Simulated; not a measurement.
# Pd3YbB, PBE: a self-consistent calculation at fixed positions

Program: an electronic-structure code (development build), plane waves with its own PAW datasets. The cell matches entry 1511301 of the Crystallography Open Database, at 0.987 times its volume per atom.

## Input

Lengths are in Å, energies in eV and positions fractional. Keys for the starting density, mixing and convergence are left out.

```yaml
crystal:
  lattice:
    - [4.070115, 0.0, 0.0]
    - [0.0, 4.070115, 0.0]
    - [0.0, 0.0, 4.070115]
  atoms:
    - { symbol: Pd, position: [0.0, 0.5, 0.5] }
    - { symbol: Pd, position: [0.5, 0.0, 0.5] }
    - { symbol: Pd, position: [0.5, 0.5, 0.0] }
    - { symbol: Yb, position: [0.0, 0.0, 0.0] }
    - { symbol: B, position: [0.5, 0.5, 0.5] }
kpoints:
  mp_grid: { grid: [5, 5, 5], shift: [0.0, 0.0, 0.0] }
magnetization:
  spin_polarized: false
scf:
  occupations: { method: fermi_dirac }
  lower_state_search: "off"
hamiltonian:
  pseudopotentials: { kind: paw }
  xc: pbe
basis:
  ecutwfc: 420
```

## Result

- Free energy: -34871.3309 eV per cell, -6974.2662 eV per atom (its zero depends on the PAW datasets)
- Energy extrapolated to zero smearing: -34871.2246 eV per cell
- Valence electrons: 81
- k-points at the start of the run: 10
- Spin: not polarised

Electrons near each atom are the smooth valence density's integral over a sphere (radii in Å: Pd 1.40, Yb 1.40, B 1.15). The spheres may overlap, only waves up to 11 Å⁻¹ are summed, and the values aren't ionic charges.

| Atom | Electrons |
|---|---|
| Pd 1 | 17.79 |
| Pd 2 | 17.79 |
| Pd 3 | 17.79 |
| Yb 4 | 22.32 |
| B 5 | 3.66 |

Long-wave Fourier components of the smooth valence density, as its integral over the cell times exp(-iG·r), in electrons:

| h k l | d, Å | Re | Im |
|---|---|---|---|
| 0 0 1 | 4.070 | 3.10 | 0.00 |
| 0 1 0 | 4.070 | 3.10 | 0.00 |
| 1 0 0 | 4.070 | 3.10 | 0.00 |
| 0 1 1 | 2.878 | 6.05 | 0.00 |
| 0 1 -1 | 2.878 | 6.05 | 0.00 |
| 1 0 1 | 2.878 | 6.05 | 0.00 |
| 1 0 -1 | 2.878 | 6.05 | 0.00 |
| 1 1 0 | 2.878 | 6.05 | 0.00 |
| 1 -1 0 | 2.878 | 6.05 | 0.00 |
| 1 1 1 | 2.350 | 40.5 | 0.00 |
| 1 1 -1 | 2.350 | 40.5 | 0.00 |
| 1 -1 1 | 2.350 | 40.5 | 0.00 |
| 1 -1 -1 | 2.350 | 40.5 | 0.00 |
| 0 0 2 | 2.035 | 35.3 | 0.00 |

This state isn't known to be the ground state.
